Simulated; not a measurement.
# Sb2Cd2Br2S4, PBE: a self-consistent calculation at fixed positions

Program: an electronic-structure code (development build), plane waves with its own PAW datasets. The cell is strained, with displaced atoms. It was generated, and needn't be a real material.

## Input

Lengths are in Å, energies in eV and positions fractional. Keys for the starting density, mixing and convergence are left out.

```yaml
crystal:
  lattice:
    - [-9.5e-05, 3.926314, 0.00283]
    - [6.453198, -1.963313, -0.008192]
    - [0.19681, -0.006959, -9.65875]
  atoms:
    - { symbol: Sb, position: [0.309685, 0.583075, 0.317096] }
    - { symbol: Sb, position: [0.695217, 0.428202, 0.691934] }
    - { symbol: Cd, position: [0.006884, 0.99773, 0.006318] }
    - { symbol: Cd, position: [0.006328, 0.006387, 0.494659] }
    - { symbol: Br, position: [0.367974, 0.719763, 0.928612] }
    - { symbol: Br, position: [0.642155, 0.277835, 0.077529] }
    - { symbol: S, position: [0.362053, 0.713649, 0.54717] }
    - { symbol: S, position: [0.650844, 0.284609, 0.446003] }
    - { symbol: S, position: [0.906625, 0.833673, 0.25295] }
    - { symbol: S, position: [0.078917, 0.171891, 0.734512] }
kpoints:
  mp_grid: { grid: [5, 3, 2], shift: [0.5, 0.0, 0.5] }
magnetization:
  spin_polarized: false
scf:
  occupations: { method: gaussian, width: 0.2798 }
  lower_state_search: "off"
hamiltonian:
  pseudopotentials: { kind: paw }
  xc: pbe
basis:
  ecutwfc: 420
```

## Result

- Free energy: -38657.4339 eV per cell, -3865.7434 eV per atom (its zero depends on the PAW datasets)
- Energy extrapolated to zero smearing: -38657.4339 eV per cell
- Valence electrons: 108
- k-points at the start of the run: 15
- Spin: not polarised

Electrons near each atom are the smooth valence density's integral over a sphere (radii in Å: Sb 1.40, Cd 1.40, Br 1.40, S 1.32). The spheres may overlap, only waves up to 11 Å⁻¹ are summed, and the values aren't ionic charges.

| Atom | Electrons |
|---|---|
| Sb 1 | 12.98 |
| Sb 2 | 12.89 |
| Cd 3 | 18.62 |
| Cd 4 | 18.69 |
| Br 5 | 6.07 |
| Br 6 | 6.07 |
| S 7 | 5.35 |
| S 8 | 5.29 |
| S 9 | 5.35 |
| S 10 | 5.32 |

Long-wave Fourier components of the smooth valence density, as the integral over the cell of the density times exp(-iG·r), in electrons:

| h k l | d, Å | Re | Im |
|---|---|---|---|
| 0 0 1 | 9.659 | -10.4 | -1.58 |
| 0 1 0 | 6.452 | 13.7 | 0.22 |
| 0 1 1 | 5.419 | 19.2 | -1.27 |
| 0 1 -1 | 5.313 | -2.77 | 2.69 |
| 0 0 2 | 4.829 | 21.4 | 0.13 |
| 0 1 2 | 3.906 | 28.2 | -1.06 |
| 0 1 -2 | 3.827 | 47.8 | 0.92 |
| 1 -1 0 | 3.756 | 24.5 | -0.10 |
| 1 0 0 | 3.756 | 19.7 | -0.55 |
| 1 -1 -1 | 3.510 | -10.2 | -0.87 |
| 1 0 1 | 3.507 | -7.69 | -0.25 |
| 1 0 -1 | 3.495 | 11.4 | 1.21 |
| 1 -1 1 | 3.492 | 11.0 | -2.12 |
| 0 2 0 | 3.226 | 24.0 | -1.51 |

This state isn't known to be the ground state.
